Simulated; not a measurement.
# Li4S2O8, PBE: a self-consistent calculation at fixed positions

Program: an electronic-structure code (development build), plane waves with its own PAW datasets. The cell matches entry 1544345 of the Crystallography Open Database, at 1.018 times its volume per atom.

## Input

Lengths are in Å, energies in eV and positions fractional. Keys for the starting density, mixing and convergence are left out.

```yaml
crystal:
  lattice:
    - [2.68809, 3.989137, 0.0]
    - [2.68809, -3.989137, 0.0]
    - [0.0, 0.0, -6.064144]
  atoms:
    - { symbol: Li, position: [0.5, 0.5, 0.0] }
    - { symbol: Li, position: [0.5, 0.5, 0.5] }
    - { symbol: Li, position: [0.195, 0.805, 0.75] }
    - { symbol: Li, position: [0.805, 0.195, 0.25] }
    - { symbol: S, position: [0.857, 0.143, 0.75] }
    - { symbol: S, position: [0.143, 0.857, 0.25] }
    - { symbol: O, position: [0.246, 0.754, 0.4425] }
    - { symbol: O, position: [0.754, 0.246, 0.9425] }
    - { symbol: O, position: [0.754, 0.246, 0.5575] }
    - { symbol: O, position: [0.246, 0.754, 0.0575] }
    - { symbol: O, position: [0.7354, 0.8134, 0.75] }
    - { symbol: O, position: [0.2646, 0.1866, 0.25] }
    - { symbol: O, position: [0.8134, 0.7354, 0.25] }
    - { symbol: O, position: [0.1866, 0.2646, 0.75] }
kpoints:
  mp_grid: { grid: [4, 4, 3], shift: [0.5, 0.5, 0.5] }
magnetization:
  spin_polarized: false
scf:
  occupations: { method: fermi_dirac }
  lower_state_search: "off"
hamiltonian:
  pseudopotentials: { kind: paw }
  xc: pbe
basis:
  ecutwfc: 420
```

## Result

- Free energy: -7167.6620 eV per cell, -511.9759 eV per atom (its zero depends on the PAW datasets)
- Energy extrapolated to zero smearing: -7167.6620 eV per cell
- Valence electrons: 72
- k-points at the start of the run: 12
- Spin: not polarised

Electrons near each atom are the smooth valence density's integral over a sphere (radii in Å: Li 1.40, S 1.32, O 0.95). The spheres may overlap, only waves up to 11 Å⁻¹ are summed, and the values aren't ionic charges.

| Atom | Electrons |
|---|---|
| Li 1 | 3.21 |
| Li 2 | 3.21 |
| Li 3 | 3.32 |
| Li 4 | 3.32 |
| S 5 | 10.87 |
| S 6 | 10.87 |
| O 7 | 6.07 |
| O 8 | 6.07 |
| O 9 | 6.07 |
| O 10 | 6.07 |
| O 11 | 5.99 |
| O 12 | 5.99 |
| O 13 | 5.99 |
| O 14 | 5.99 |

Long-wave Fourier components of the smooth valence density, as the integral over the cell of the density times exp(-iG·r), in electrons:

| h k l | d, Å | Re | Im |
|---|---|---|---|
| 0 1 0 | 4.458 | 5.33 | 0.00 |
| 1 0 0 | 4.458 | 5.33 | 0.00 |
| 1 -1 0 | 3.989 | -2.93 | 0.00 |
| 0 1 1 | 3.592 | 8.55 | 0.00 |
| 0 1 -1 | 3.592 | -8.55 | 0.00 |
| 1 0 1 | 3.592 | -8.55 | 0.00 |
| 1 0 -1 | 3.592 | 8.55 | 0.00 |
| 1 -1 1 | 3.333 | -12.0 | 0.00 |
| 1 -1 -1 | 3.333 | 12.0 | 0.00 |
| 0 0 2 | 3.032 | -8.84 | 0.00 |
| 1 1 0 | 2.688 | 11.3 | 0.00 |
| 0 1 2 | 2.507 | -8.57 | 0.00 |
| 0 1 -2 | 2.507 | -8.57 | 0.00 |
| 1 0 2 | 2.507 | -8.57 | 0.00 |

This state isn't known to be the ground state.
